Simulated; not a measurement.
# ZnY, LDA: a self-consistent calculation at fixed positions

Program: an electronic-structure code (development build), plane waves with its own PAW datasets. The cell is a known structure type with other elements put in, then strained and with its atoms displaced. It was generated, and needn't be a real material.

## Input

Lengths are in Å, energies in eV and positions fractional. Keys for the starting density, mixing and convergence are left out.

```yaml
crystal:
  lattice:
    - [3.378816, -0.006936, 0.010965]
    - [-0.006936, 3.387727, -0.024802]
    - [0.010965, -0.024802, 3.361671]
  atoms:
    - { symbol: Zn, position: [0.007943, 0.916651, 0.094953] }
    - { symbol: "Y", position: [0.544482, 0.536523, 0.588706] }
kpoints:
  mp_grid: { grid: [5, 5, 5], shift: [0.5, 0.0, 0.5] }
magnetization:
  spin_polarized: false
scf:
  occupations: { method: fermi_dirac }
  lower_state_search: "off"
hamiltonian:
  pseudopotentials: { kind: paw }
  xc: lda
basis:
  ecutwfc: 420
```

## Result

- Free energy: -6992.1003 eV per cell, -3496.0502 eV per atom (its zero depends on the PAW datasets)
- Energy extrapolated to zero smearing: -6992.0679 eV per cell
- Valence electrons: 23
- k-points at the start of the run: 63
- Spin: not polarised

Electrons near each atom are the smooth valence density's integral over a sphere (radii in Å: Zn 1.40, Y 1.40). The spheres may overlap, only waves up to 11 Å⁻¹ are summed, and the values aren't ionic charges.

| Atom | Electrons |
|---|---|
| Zn 1 | 11.55 |
| Y 2 | 9.14 |

Long-wave Fourier components of the smooth valence density, as its integral over the cell times exp(-iG·r), in electrons:

| h k l | d, Å | Re | Im |
|---|---|---|---|
| 0 1 0 | 3.387 | 1.97 | 5.94 |
| 1 0 0 | 3.379 | 3.26 | 1.22 |
| 0 0 1 | 3.361 | 2.39 | -1.91 |
| 0 1 -1 | 2.404 | 6.85 | 7.85 |
| 1 -1 0 | 2.397 | 9.99 | -4.16 |
| 1 0 1 | 2.391 | 8.40 | -7.24 |
| 1 1 0 | 2.387 | 9.82 | 1.47 |
| 1 0 -1 | 2.375 | 9.85 | 4.82 |
| 0 1 1 | 2.369 | 9.90 | -3.20 |
| 1 -1 1 | 1.966 | 0.11 | -4.09 |
| 1 1 -1 | 1.952 | 0.17 | 5.25 |
| 1 1 1 | 1.941 | 4.74 | 1.65 |
| 1 -1 -1 | 1.938 | 3.73 | -1.18 |
| 0 2 0 | 1.694 | 4.40 | 3.88 |

This state isn't known to be the ground state.
